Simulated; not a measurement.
# H8Yb4, r2SCAN: a self-consistent calculation at fixed positions

Program: an electronic-structure code (development build), plane waves with its own PAW datasets. The cell matches entry 2020134 of the Crystallography Open Database, at 1.027 times its volume per atom.

## Input

Lengths are in Å, energies in eV and positions fractional. Keys for the starting density, mixing and convergence are left out.

```yaml
crystal:
  lattice:
    - [5.928024, 0.0, 0.0]
    - [0.0, 3.597176, 0.0]
    - [0.0, 0.0, 6.842201]
  atoms:
    - { symbol: H, position: [0.979, 0.25, 0.675] }
    - { symbol: H, position: [0.521, 0.75, 0.175] }
    - { symbol: H, position: [0.479, 0.25, 0.825] }
    - { symbol: H, position: [0.021, 0.75, 0.325] }
    - { symbol: H, position: [0.358, 0.25, 0.433] }
    - { symbol: H, position: [0.142, 0.75, 0.933] }
    - { symbol: H, position: [0.858, 0.25, 0.067] }
    - { symbol: H, position: [0.642, 0.75, 0.567] }
    - { symbol: Yb, position: [0.243, 0.25, 0.111] }
    - { symbol: Yb, position: [0.257, 0.75, 0.611] }
    - { symbol: Yb, position: [0.743, 0.25, 0.389] }
    - { symbol: Yb, position: [0.757, 0.75, 0.889] }
kpoints:
  mp_grid: { grid: [3, 5, 3], shift: [0.0, 0.0, 0.0] }
magnetization:
  spin_polarized: false
scf:
  occupations: { method: fermi_dirac }
  lower_state_search: standard
hamiltonian:
  pseudopotentials: { kind: paw }
  xc: r2scan
basis:
  ecutwfc: 500
```

## Result

- Free energy: -55359.1887 eV per cell, -4613.2657 eV per atom (its zero depends on the PAW datasets)
- Energy extrapolated to zero smearing: -55359.1348 eV per cell
- Valence electrons: 104
- k-points at the start of the run: 12
- Spin: not polarised

Electrons near each atom are the smooth valence density's integral over a sphere (radii in Å: H 0.66, Yb 1.40). The spheres may overlap, only waves up to 11 Å⁻¹ are summed, and the values aren't ionic charges.

| Atom | Electrons |
|---|---|
| H 1 | 0.64 |
| H 2 | 0.64 |
| H 3 | 0.64 |
| H 4 | 0.64 |
| H 5 | 0.70 |
| H 6 | 0.70 |
| H 7 | 0.70 |
| H 8 | 0.70 |
| Yb 9 | 22.04 |
| Yb 10 | 22.04 |
| Yb 11 | 22.04 |
| Yb 12 | 22.04 |

Long-wave Fourier components of the smooth valence density, as its integral over the cell times exp(-iG·r), in electrons:

| h k l | d, Å | Re | Im |
|---|---|---|---|
| 1 0 1 | 4.480 | 3.15 | 0.00 |
| 1 0 -1 | 4.480 | 3.15 | 0.00 |
| 0 0 2 | 3.421 | 12.8 | 0.00 |
| 0 1 1 | 3.184 | -42.3 | 0.00 |
| 0 1 -1 | 3.184 | 42.3 | 0.00 |
| 2 0 0 | 2.964 | -63.0 | 0.00 |
| 1 0 2 | 2.963 | -62.3 | 0.00 |
| 1 0 -2 | 2.963 | 62.3 | 0.00 |
| 1 1 1 | 2.805 | -46.6 | 0.00 |
| 1 1 -1 | 2.805 | -46.6 | 0.00 |
| 1 -1 1 | 2.805 | 46.6 | 0.00 |
| 1 -1 -1 | 2.805 | 46.6 | 0.00 |
| 2 0 1 | 2.720 | -2.95 | 0.00 |
| 2 0 -1 | 2.720 | 2.95 | 0.00 |

This state isn't known to be the ground state.
